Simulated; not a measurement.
# ZrRb2Cl6, r2SCAN: a self-consistent calculation at fixed positions

Program: an electronic-structure code (development build), plane waves with its own PAW datasets. The cell is strained, with displaced atoms. It was generated, and needn't be a real material.

## Input

Lengths are in Å, energies in eV and positions fractional. Keys for the starting density, mixing and convergence are left out.

```yaml
crystal:
  lattice:
    - [-0.003278, 5.159277, 5.143083]
    - [5.121023, 0.009394, 5.130411]
    - [5.121519, 5.1471, 0.008899]
  atoms:
    - { symbol: Zr, position: [0.011358, 0.013339, 0.998336] }
    - { symbol: Rb, position: [0.270421, 0.244524, 0.243503] }
    - { symbol: Rb, position: [0.746991, 0.752325, 0.775696] }
    - { symbol: Cl, position: [0.746045, 0.242942, 0.248847] }
    - { symbol: Cl, position: [0.249066, 0.766102, 0.255618] }
    - { symbol: Cl, position: [0.268532, 0.720459, 0.813] }
    - { symbol: Cl, position: [0.781841, 0.216407, 0.758271] }
    - { symbol: Cl, position: [0.251712, 0.254137, 0.750717] }
    - { symbol: Cl, position: [0.770737, 0.762466, 0.224971] }
kpoints:
  mp_grid: { grid: [3, 3, 3], shift: [0.0, 0.5, 0.5] }
magnetization:
  spin_polarized: false
scf:
  occupations: { method: fermi_dirac }
  lower_state_search: "off"
hamiltonian:
  pseudopotentials: { kind: paw }
  xc: r2scan
basis:
  ecutwfc: 500
```

## Result

- Free energy: -17272.5019 eV per cell, -1919.1669 eV per atom (its zero depends on the PAW datasets)
- Energy extrapolated to zero smearing: -17272.5019 eV per cell
- Valence electrons: 72
- k-points at the start of the run: 14
- Spin: not polarised

Electrons near each atom are the smooth valence density's integral over a sphere (radii in Å: Zr 1.40, Rb 1.40, Cl 1.28). The spheres may overlap, only waves up to 11 Å⁻¹ are summed, and the values aren't ionic charges.

| Atom | Electrons |
|---|---|
| Zr 1 | 9.89 |
| Rb 2 | 7.44 |
| Rb 3 | 7.44 |
| Cl 4 | 6.25 |
| Cl 5 | 6.24 |
| Cl 6 | 6.26 |
| Cl 7 | 6.27 |
| Cl 8 | 6.25 |
| Cl 9 | 6.25 |

Long-wave Fourier components of the smooth valence density, as the integral over the cell of the density times exp(-iG·r), in electrons:

| h k l | d, Å | Re | Im |
|---|---|---|---|
| 1 0 0 | 5.940 | 9.46 | -0.76 |
| 1 1 1 | 5.935 | 10.5 | -1.50 |
| 0 0 1 | 5.921 | 14.2 | -0.45 |
| 0 1 0 | 5.920 | 11.1 | -0.68 |
| 1 0 1 | 5.149 | 6.49 | 0.03 |
| 1 1 0 | 5.132 | 6.95 | 0.89 |
| 0 1 1 | 5.123 | 7.05 | 1.28 |
| 2 1 1 | 3.642 | 7.82 | -1.93 |
| 1 -1 0 | 3.632 | 8.83 | 1.99 |
| 1 1 2 | 3.631 | 9.22 | 1.37 |
| 0 1 -1 | 3.627 | 7.81 | 2.91 |
| 1 0 -1 | 3.627 | 8.44 | -0.99 |
| 1 2 1 | 3.624 | 7.98 | -1.88 |
| 2 0 1 | 3.107 | 2.64 | 0.24 |

This state isn't known to be the ground state.
